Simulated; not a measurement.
# AgCoS2, ωPBEh: a self-consistent calculation at fixed positions

Program: an electronic-structure code (development build), plane waves with its own PAW datasets. The cell is a known structure type with other elements put in, at an estimated volume. It was generated, and needn't be a real material.

## Input

Lengths are in Å, energies in eV and positions fractional. Keys for the starting density, mixing and convergence are left out.

```yaml
crystal:
  lattice:
    - [3.408239, 0.0, 0.0]
    - [-1.704119, 2.951622, 0.0]
    - [0.0, 0.0, 6.660672]
  atoms:
    - { symbol: Ag, position: [0.3333, 0.6667, 0.545] }
    - { symbol: Co, position: [0.0, 0.0, 0.0], spin: 3.0 }
    - { symbol: S, position: [0.3333, 0.6667, 0.186] }
    - { symbol: S, position: [0.6667, 0.3333, 0.814] }
kpoints:
  mp_grid: { grid: [4, 4, 2], shift: [0, 0, 0] }
magnetization:
  spin_polarized: true
scf:
  occupations: { method: cold, width: 0.0879 }
hamiltonian:
  pseudopotentials: { kind: paw }
  xc: wpbeh
basis:
  ecutwfc: 420
```

## Result

The hybrid ran on the mesh above. Its free energy and density were then corrected to a 6×6×3 mesh, by adding the change that a PBE run showed between the two meshes.

- Free energy: -14523.6819 eV per cell, -3630.9205 eV per atom (its zero depends on the PAW datasets)
- Valence electrons: 48
- k-points at the start of the run: 14
- Spin: collinear, with every site's spin moment under 0.01 μB

Electrons near each atom are the smooth valence density's integral over a sphere (radii in Å: Ag 1.40, Co 1.39, S 1.32). The spheres may overlap, only waves up to 11 Å⁻¹ are summed, and the values aren't ionic charges.

| Atom | Electrons |
|---|---|
| Ag 1 | 18.05 |
| Co 2 | 16.92 |
| S 3 | 5.44 |
| S 4 | 5.49 |

Long-wave Fourier components of the smooth valence density, as its integral over the cell times exp(-iG·r), in electrons:

| h k l | d, Å | Re | Im |
|---|---|---|---|
| 0 0 1 | 6.661 | 3.19 | 4.80 |
| 0 0 2 | 3.330 | 20.4 | -7.24 |
| 0 1 0 | 2.952 | 3.67 | 10.8 |
| 1 0 0 | 2.952 | 3.67 | -10.8 |
| 1 -1 0 | 2.952 | 3.66 | 10.8 |
| 0 1 1 | 2.699 | 17.2 | -11.3 |
| 0 1 -1 | 2.699 | 16.0 | -8.06 |
| 1 0 1 | 2.699 | 16.0 | 8.06 |
| 1 0 -1 | 2.699 | 17.2 | 11.3 |
| 1 -1 1 | 2.699 | 17.2 | -11.3 |
| 1 -1 -1 | 2.699 | 16.0 | -8.06 |
| 0 0 3 | 2.220 | 1.70 | 7.18 |
| 0 1 2 | 2.209 | 13.0 | 9.57 |
| 0 1 -2 | 2.209 | 1.17 | 4.45 |

This state isn't known to be the ground state. A hybrid can settle in a wrong state on a partly filled d or f shell, so these values are doubtful.
